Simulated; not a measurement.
# Sr2O6NH3, PBE: a self-consistent calculation at fixed positions

Program: an electronic-structure code (development build), plane waves with its own PAW datasets. The cell is strained, with displaced atoms. It was generated, and needn't be a real material.

## Input

Lengths are in Å, energies in eV and positions fractional. Keys for the starting density, mixing and convergence are left out.

```yaml
crystal:
  lattice:
    - [3.112276, 5.750816, -0.00038]
    - [-3.445787, 5.943369, -0.025536]
    - [0.013556, -0.008063, 3.591512]
  atoms:
    - { symbol: Sr, position: [0.680039, 0.670188, 0.035228] }
    - { symbol: Sr, position: [0.335116, 0.33938, 0.998416] }
    - { symbol: O, position: [0.01487, 0.193616, 0.026644] }
    - { symbol: O, position: [0.203617, 0.806815, 0.004564] }
    - { symbol: O, position: [0.802874, 0.011174, 0.00232] }
    - { symbol: "N", position: [0.98528, 0.009408, 0.990855] }
    - { symbol: O, position: [0.438812, 0.014166, 0.517556] }
    - { symbol: O, position: [0.986261, 0.552886, 0.510737] }
    - { symbol: O, position: [0.535072, 0.45695, 0.498426] }
    - { symbol: H, position: [0.290096, 0.021864, 0.487515] }
    - { symbol: H, position: [0.002422, 0.691746, 0.494634] }
    - { symbol: H, position: [0.71277, 0.296421, 0.463318] }
kpoints:
  mp_grid: { grid: [3, 3, 5], shift: [0.0, 0.5, 0.5] }
magnetization:
  spin_polarized: false
scf:
  occupations: { method: fermi_dirac }
  lower_state_search: "off"
hamiltonian:
  pseudopotentials: { kind: paw }
  xc: pbe
basis:
  ecutwfc: 420
```

## Result

- Free energy: -10927.3039 eV per cell, -910.6087 eV per atom (its zero depends on the PAW datasets)
- Energy extrapolated to zero smearing: -10927.3038 eV per cell
- Valence electrons: 64
- k-points at the start of the run: 23
- Spin: not polarised

Electrons near each atom are the smooth valence density's integral over a sphere (radii in Å: Sr 1.40, O 0.95, N 1.02, H 0.66). The spheres may overlap, only waves up to 11 Å⁻¹ are summed, and the values aren't ionic charges.

| Atom | Electrons |
|---|---|
| Sr 1 | 8.06 |
| Sr 2 | 8.05 |
| O 3 | 5.73 |
| O 4 | 5.73 |
| O 5 | 6.10 |
| N 6 | 6.26 |
| O 7 | 5.84 |
| O 8 | 5.81 |
| O 9 | 5.68 |
| H 10 | 1.11 |
| H 11 | 0.95 |
| H 12 | 0.77 |

Long-wave Fourier components of the smooth valence density, as its integral over the cell times exp(-iG·r), in electrons:

| h k l | d, Å | Re | Im |
|---|---|---|---|
| 0 1 0 | 5.859 | 0.77 | -0.72 |
| 1 1 0 | 5.840 | 0.11 | 0.03 |
| 1 0 0 | 5.577 | 1.03 | -0.39 |
| 0 0 1 | 3.591 | 12.1 | -1.35 |
| 1 2 0 | 3.435 | 7.80 | -2.22 |
| 1 -1 0 | 3.275 | 7.58 | -1.78 |
| 2 1 0 | 3.265 | 5.21 | -0.86 |
| 0 1 -1 | 3.074 | 9.59 | -0.72 |
| 1 1 -1 | 3.065 | 11.1 | 0.65 |
| 1 1 1 | 3.054 | 8.09 | -0.38 |
| 0 1 1 | 3.050 | 9.98 | 0.37 |
| 1 0 1 | 3.026 | 10.7 | -0.06 |
| 1 0 -1 | 3.014 | 8.48 | 0.52 |
| 0 2 0 | 2.929 | 7.55 | -2.09 |

This state isn't known to be the ground state.
